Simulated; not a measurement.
# Tm3SiMn3Ga2, PBE: a self-consistent calculation at fixed positions

Program: an electronic-structure code (development build), plane waves with its own PAW datasets. The cell is strained, with displaced atoms. It was generated, and needn't be a real material.

## Input

Lengths are in Å, energies in eV and positions fractional. Keys for the starting density, mixing and convergence are left out.

```yaml
crystal:
  lattice:
    - [3.608056, 6.472557, 0.090182]
    - [-3.175732, 6.222954, -0.008022]
    - [0.059836, 0.028903, 4.119167]
  atoms:
    - { symbol: Tm, position: [0.563586, 0.436938, 0.515952] }
    - { symbol: Tm, position: [0.424045, 0.003582, 0.522959] }
    - { symbol: Tm, position: [0.000196, 0.573373, 0.489426] }
    - { symbol: Si, position: [0.004997, 0.002544, 0.475147] }
    - { symbol: Mn, position: [0.252921, 0.755845, 0.996427] }
    - { symbol: Mn, position: [0.756855, 0.006142, 0.004499] }
    - { symbol: Mn, position: [0.9958, 0.247179, 3.7e-05] }
    - { symbol: Ga, position: [0.342148, 0.327324, 0.006828] }
    - { symbol: Ga, position: [0.661993, 0.677371, 0.999302] }
kpoints:
  mp_grid: { grid: [3, 3, 5], shift: [0.5, 0.0, 0.0] }
magnetization:
  spin_polarized: false
scf:
  occupations: { method: fermi_dirac }
  lower_state_search: "off"
hamiltonian:
  pseudopotentials: { kind: paw }
  xc: pbe
basis:
  ecutwfc: 420
```

## Result

- Free energy: -58631.6011 eV per cell, -6514.6223 eV per atom (its zero depends on the PAW datasets)
- Energy extrapolated to zero smearing: -58630.8823 eV per cell
- Valence electrons: 144
- k-points at the start of the run: 23
- Spin: not polarised

Electrons near each atom are the smooth valence density's integral over a sphere (radii in Å: Tm 1.40, Si 1.40, Mn 1.40, Ga 1.40). The spheres may overlap, only waves up to 11 Å⁻¹ are summed, and the values aren't ionic charges.

| Atom | Electrons |
|---|---|
| Tm 1 | 20.91 |
| Tm 2 | 20.92 |
| Tm 3 | 20.88 |
| Si 4 | 3.25 |
| Mn 5 | 14.27 |
| Mn 6 | 14.25 |
| Mn 7 | 14.25 |
| Ga 8 | 12.20 |
| Ga 9 | 12.21 |

Long-wave Fourier components of the smooth valence density, as its integral over the cell times exp(-iG·r), in electrons:

| h k l | d, Å | Re | Im |
|---|---|---|---|
| 1 1 0 | 6.335 | -10.0 | -0.53 |
| 1 0 0 | 6.154 | -12.4 | -1.06 |
| 0 1 0 | 5.803 | -10.1 | 0.32 |
| 0 0 1 | 4.118 | 1.01 | 2.44 |
| 2 1 0 | 3.702 | -11.1 | 6.03 |
| 1 2 0 | 3.475 | -8.74 | -6.39 |
| 1 0 1 | 3.473 | 13.7 | -3.34 |
| 1 1 1 | 3.471 | 16.9 | 0.22 |
| 1 1 -1 | 3.434 | 12.2 | -1.11 |
| 0 1 -1 | 3.388 | 14.8 | -2.40 |
| 1 -1 0 | 3.385 | -8.58 | -5.44 |
| 1 0 -1 | 3.373 | 12.3 | 6.49 |
| 0 1 1 | 3.329 | 15.7 | 0.59 |
| 2 2 0 | 3.168 | 17.6 | -0.29 |

This state isn't known to be the ground state.
